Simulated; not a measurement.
# SO2Sm2, r2SCAN +U: a self-consistent calculation at fixed positions

Program: an electronic-structure code (development build), plane waves with its own PAW datasets. The cell is strained, with displaced atoms. It was generated, and needn't be a real material.

## Input

Lengths are in Å, energies in eV and positions fractional. Keys for the starting density, mixing and convergence are left out.

```yaml
crystal:
  lattice:
    - [2.023889, 3.36652, 0.134736]
    - [-1.989072, 3.346418, 0.006584]
    - [0.221092, 0.140763, 6.762161]
  atoms:
    - { symbol: S, position: [0.992931, 0.015412, 0.007819] }
    - { symbol: O, position: [0.337316, 0.333428, 0.631149] }
    - { symbol: O, position: [0.657008, 0.678496, 0.365978] }
    - { symbol: Sm, position: [0.322688, 0.333472, 0.286281], spin: 5.0 }
    - { symbol: Sm, position: [0.675199, 0.65684, 0.71289], spin: -5.0 }
kpoints:
  mp_grid: { grid: [5, 5, 3], shift: [0.5, 0.5, 0.0] }
magnetization:
  spin_polarized: true
scf:
  occupations: { method: fermi_dirac }
hamiltonian:
  pseudopotentials: { kind: paw }
  xc: r2scan
  hubbard:
    projectors: all-electron-ortho-atomic
    sites:
      - { species: Sm, l: f, u_eff: 7.45 }
      - { species: O, l: p, u_eff: 1.58 }
basis:
  ecutwfc: 500
```

## Result

- Free energy: -18567.2747 eV per cell, -3713.4549 eV per atom (its zero depends on the PAW datasets)
- Energy extrapolated to zero smearing: -18567.2747 eV per cell
- Valence electrons: 50
- k-points at the start of the run: 38
- Spin: collinear
- Total spin moment of the cell: about 0.0 μB

Electrons near each atom are the smooth valence density's integral over a sphere (radii in Å: S 1.32, O 0.95, Sm 1.40). The spheres may overlap, only waves up to 11 Å⁻¹ are summed, and the values aren't ionic charges. The spin moments are the program's own, from other spheres that don't overlap.

| Atom | Electrons | Spin moment, μB |
|---|---|---|
| S 1 | 5.43 | 0.00 |
| O 2 | 5.76 | 0.03 |
| O 3 | 5.76 | -0.02 |
| Sm 4 | 13.58 | 4.91 |
| Sm 5 | 13.55 | -4.90 |

Long-wave Fourier components of the smooth valence density, as its integral over the cell times exp(-iG·r), in electrons:

| h k l | d, Å | Re | Im |
|---|---|---|---|
| 0 0 1 | 6.747 | -8.73 | -0.37 |
| 1 0 0 | 3.452 | -10.8 | -0.01 |
| 0 1 0 | 3.427 | -11.6 | -0.46 |
| 0 0 2 | 3.374 | -14.7 | -0.41 |
| 1 1 0 | 3.354 | -11.7 | -0.43 |
| 1 0 1 | 3.174 | -1.37 | 0.11 |
| 0 1 -1 | 3.098 | 16.5 | 0.47 |
| 1 1 1 | 3.054 | 16.5 | 0.40 |
| 0 1 1 | 3.015 | -0.43 | -1.07 |
| 1 0 -1 | 2.982 | 16.9 | 0.30 |
| 1 1 -1 | 2.955 | -0.36 | -0.68 |
| 1 0 2 | 2.511 | 6.77 | -0.18 |
| 0 1 -2 | 2.446 | 10.1 | -0.36 |
| 1 1 2 | 2.429 | 9.91 | -0.21 |

This state isn't known to be the ground state. An open f shell has many self-consistent states, and a run often ends in a higher one.
